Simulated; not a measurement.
# Pt4Sb4Fe4, PBE: a self-consistent calculation at fixed positions

Program: an electronic-structure code (development build), plane waves with its own PAW datasets. The cell is strained, with displaced atoms. It was generated, and needn't be a real material.

## Input

Lengths are in Å, energies in eV and positions fractional. Keys for the starting density, mixing and convergence are left out.

```yaml
crystal:
  lattice:
    - [6.509108, -0.047262, -0.04606]
    - [-0.047262, 6.432442, -0.006662]
    - [-0.04606, -0.006662, 6.48293]
  atoms:
    - { symbol: Pt, position: [0.000807, 0.999007, 0.008331] }
    - { symbol: Pt, position: [0.486791, 0.010665, 0.494172] }
    - { symbol: Pt, position: [0.476817, 0.482115, 0.992586] }
    - { symbol: Pt, position: [0.996147, 0.49019, 0.494873] }
    - { symbol: Sb, position: [0.361122, 0.369279, 0.366956] }
    - { symbol: Sb, position: [0.126814, 0.625855, 0.861849] }
    - { symbol: Sb, position: [0.858625, 0.129764, 0.627235] }
    - { symbol: Sb, position: [0.620374, 0.877042, 0.128689] }
    - { symbol: Fe, position: [0.616701, 0.632672, 0.606636] }
    - { symbol: Fe, position: [0.900064, 0.401701, 0.116789] }
    - { symbol: Fe, position: [0.127212, 0.86777, 0.377622] }
    - { symbol: Fe, position: [0.376074, 0.118313, 0.87371] }
kpoints:
  mp_grid: { grid: [3, 3, 3], shift: [0.0, 0.0, 0.5] }
magnetization:
  spin_polarized: false
scf:
  occupations: { method: fermi_dirac }
  lower_state_search: "off"
hamiltonian:
  pseudopotentials: { kind: paw }
  xc: pbe
basis:
  ecutwfc: 420
```

## Result

- Free energy: -93943.7112 eV per cell, -7828.6426 eV per atom (its zero depends on the PAW datasets)
- Energy extrapolated to zero smearing: -93943.2022 eV per cell
- Valence electrons: 196
- k-points at the start of the run: 14
- Spin: not polarised

Electrons near each atom are the smooth valence density's integral over a sphere (radii in Å: Pt 1.40, Sb 1.40, Fe 1.40). The spheres may overlap, only waves up to 11 Å⁻¹ are summed, and the values aren't ionic charges.

| Atom | Electrons |
|---|---|
| Pt 1 | 16.92 |
| Pt 2 | 17.06 |
| Pt 3 | 16.96 |
| Pt 4 | 17.05 |
| Sb 5 | 13.09 |
| Sb 6 | 13.10 |
| Sb 7 | 13.03 |
| Sb 8 | 13.00 |
| Fe 9 | 15.10 |
| Fe 10 | 15.18 |
| Fe 11 | 15.18 |
| Fe 12 | 15.24 |

Long-wave Fourier components of the smooth valence density, as its integral over the cell times exp(-iG·r), in electrons:

| h k l | d, Å | Re | Im |
|---|---|---|---|
| 1 0 0 | 6.508 | 0.46 | -6.00 |
| 0 0 1 | 6.482 | -1.26 | -1.47 |
| 0 1 0 | 6.432 | -0.81 | -1.15 |
| 1 0 -1 | 4.626 | 3.09 | 3.16 |
| 1 -1 0 | 4.609 | -3.41 | -3.62 |
| 0 1 -1 | 4.571 | -1.67 | -5.11 |
| 0 1 1 | 4.561 | 1.04 | -4.38 |
| 1 0 1 | 4.561 | 0.77 | -7.99 |
| 1 1 0 | 4.542 | -5.95 | -0.73 |
| 1 -1 -1 | 3.771 | 19.4 | -0.42 |
| 1 -1 1 | 3.741 | 18.8 | 1.50 |
| 1 1 -1 | 3.740 | 17.2 | 2.57 |
| 1 1 1 | 3.700 | 15.5 | 5.79 |
| 2 0 0 | 3.254 | 47.7 | 4.88 |

This state isn't known to be the ground state.
